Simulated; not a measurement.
# NiHfH3, a composed functional: a self-consistent calculation at fixed positions

Program: an electronic-structure code (development build), plane waves with its own PAW datasets. The cell is a known structure type with other elements put in, then strained and with its atoms displaced. It was generated, and needn't be a real material.

## Input

Lengths are in Å, energies in eV and positions fractional. Keys for the starting density, mixing and convergence are left out.

```yaml
crystal:
  lattice:
    - [3.416443, -0.010058, 0.018768]
    - [-0.010058, 3.386571, -0.014135]
    - [0.018768, -0.014135, 3.367027]
  atoms:
    - { symbol: Ni, position: [0.989871, 0.007843, 0.001082], spin: 2.0 }
    - { symbol: Hf, position: [0.489232, 0.519348, 0.506892], spin: 0.0 }
    - { symbol: H, position: [0.493886, 0.984896, 0.985396], spin: 0.0 }
    - { symbol: H, position: [0.015823, 0.485864, 0.006408], spin: 0.0 }
    - { symbol: H, position: [0.988979, 0.006252, 0.500992], spin: 0.0 }
kpoints:
  mp_grid: { grid: [3, 3, 3], shift: [0, 0, 0] }
magnetization:
  spin_polarized: true
scf:
  occupations: { method: fermi_dirac, width: 0.0347 }
hamiltonian:
  pseudopotentials: { kind: paw }
  xc: { preset: r2scan0, exx: 0.225 }
basis:
  ecutwfc: 500
```

## Result

The hybrid ran on the mesh above. Its free energy and density were then corrected to a 5×5×5 mesh, by adding the change that an r2SCAN run showed between the two meshes.

- Free energy: -21620.4747 eV per cell, -4324.0949 eV per atom (its zero depends on the PAW datasets)
- Valence electrons: 47
- k-points at the start of the run: 14
- Spin: collinear
- Total spin moment of the cell: about 0.0 μB

Electrons near each atom are the smooth valence density's integral over a sphere (radii in Å: Ni 1.38, Hf 1.40, H 0.66). The spheres may overlap, only waves up to 11 Å⁻¹ are summed, and the values aren't ionic charges. The spin moments are the program's own, from other spheres that don't overlap.

| Atom | Electrons | Spin moment, μB |
|---|---|---|
| Ni 1 | 18.41 | 0.02 |
| Hf 2 | 23.86 | -0.04 |
| H 3 | 0.69 | 0.00 |
| H 4 | 0.69 | 0.00 |
| H 5 | 0.69 | 0.00 |

Long-wave Fourier components of the smooth valence density, as its integral over the cell times exp(-iG·r), in electrons:

| h k l | d, Å | Re | Im |
|---|---|---|---|
| 1 0 0 | 3.416 | -3.55 | -0.40 |
| 0 1 0 | 3.386 | -3.40 | 1.54 |
| 0 0 1 | 3.367 | -3.46 | 0.76 |
| 1 -1 0 | 2.412 | 25.9 | 4.34 |
| 1 0 1 | 2.411 | 26.2 | 0.87 |
| 1 1 0 | 2.398 | 26.1 | -0.67 |
| 0 1 -1 | 2.398 | 26.1 | -1.71 |
| 1 0 -1 | 2.385 | 25.9 | 2.41 |
| 0 1 1 | 2.378 | 25.7 | -2.96 |
| 1 -1 1 | 1.974 | -2.63 | -0.57 |
| 1 1 1 | 1.955 | -2.58 | 1.13 |
| 1 1 -1 | 1.952 | -2.64 | 0.29 |
| 1 -1 -1 | 1.948 | -2.37 | -1.37 |
| 2 0 0 | 1.708 | 19.8 | 2.49 |

This state isn't known to be the ground state.
